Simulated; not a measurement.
# MoO3Y, r2SCAN +U: a self-consistent calculation at fixed positions

Program: an electronic-structure code (development build), plane waves with its own PAW datasets. The cell is a known structure type with other elements put in, at an estimated volume. It was generated, and needn't be a real material.

## Input

Lengths are in Å, energies in eV and positions fractional. Keys for the starting density, mixing and convergence are left out.

```yaml
crystal:
  lattice:
    - [4.12158524, 0.0, 0.0]
    - [0.0, 4.12158524, 0.0]
    - [0.0, 0.0, 4.12158524]
  atoms:
    - { symbol: Mo, position: [0.0, 0.0, 0.0], spin: 3.0 }
    - { symbol: O, position: [0.5, 0.0, 0.0] }
    - { symbol: O, position: [0.0, 0.5, 0.0] }
    - { symbol: O, position: [0.0, 0.0, 0.5] }
    - { symbol: "Y", position: [0.5, 0.5, 0.5] }
kpoints:
  mp_grid: { grid: [5, 5, 5], shift: [0.5, 0.5, 0.5] }
magnetization:
  spin_polarized: true
scf:
  occupations: { method: fermi_dirac }
hamiltonian:
  pseudopotentials: { kind: paw }
  xc: r2scan
  hubbard:
    projectors: all-electron-ortho-atomic
    sites: [{ species: Mo, l: d, u_eff: 1.46 }]
basis:
  ecutwfc: 500
```

## Result

- Free energy: -10535.2645 eV per cell, -2107.0529 eV per atom (its zero depends on the PAW datasets)
- Energy extrapolated to zero smearing: -10535.2489 eV per cell
- Valence electrons: 43
- k-points at the start of the run: 10
- Spin: collinear
- Total spin moment of the cell: about 3.0 μB

Electrons near each atom are the smooth valence density's integral over a sphere (radii in Å: Mo 1.40, O 0.95, Y 1.40). The spheres may overlap, only waves up to 11 Å⁻¹ are summed, and the values aren't ionic charges. The spin moments are the program's own, from other spheres that don't overlap.

| Atom | Electrons | Spin moment, μB |
|---|---|---|
| Mo 1 | 12.99 | 1.54 |
| O 2 | 5.72 | 0.07 |
| O 3 | 5.72 | 0.07 |
| O 4 | 5.72 | 0.07 |
| Y 5 | 8.46 | 0.14 |

Eigenvalues of the Hubbard occupation matrices (spin up; spin down):

- Mo 1 4d: 0.30 0.30 0.93 0.93 0.93; 0.14 0.14 0.14 0.28 0.28

Long-wave Fourier components of the smooth valence density, as its integral over the cell times exp(-iG·r), in electrons:

| h k l | d, Å | Re | Im |
|---|---|---|---|
| 0 0 1 | 4.122 | 8.27 | 0.00 |
| 0 1 0 | 4.122 | 8.27 | 0.00 |
| 1 0 0 | 4.122 | 8.27 | 0.00 |
| 0 1 1 | 2.914 | 7.94 | 0.00 |
| 0 1 -1 | 2.914 | 7.94 | 0.00 |
| 1 0 1 | 2.914 | 7.94 | 0.00 |
| 1 0 -1 | 2.914 | 7.94 | 0.00 |
| 1 1 0 | 2.914 | 7.94 | 0.00 |
| 1 -1 0 | 2.914 | 7.94 | 0.00 |
| 1 1 1 | 2.380 | -9.22 | 0.00 |
| 1 1 -1 | 2.380 | -9.22 | 0.00 |
| 1 -1 1 | 2.380 | -9.22 | 0.00 |
| 1 -1 -1 | 2.380 | -9.22 | 0.00 |
| 0 0 2 | 2.061 | 17.1 | 0.00 |

This state isn't known to be the ground state.
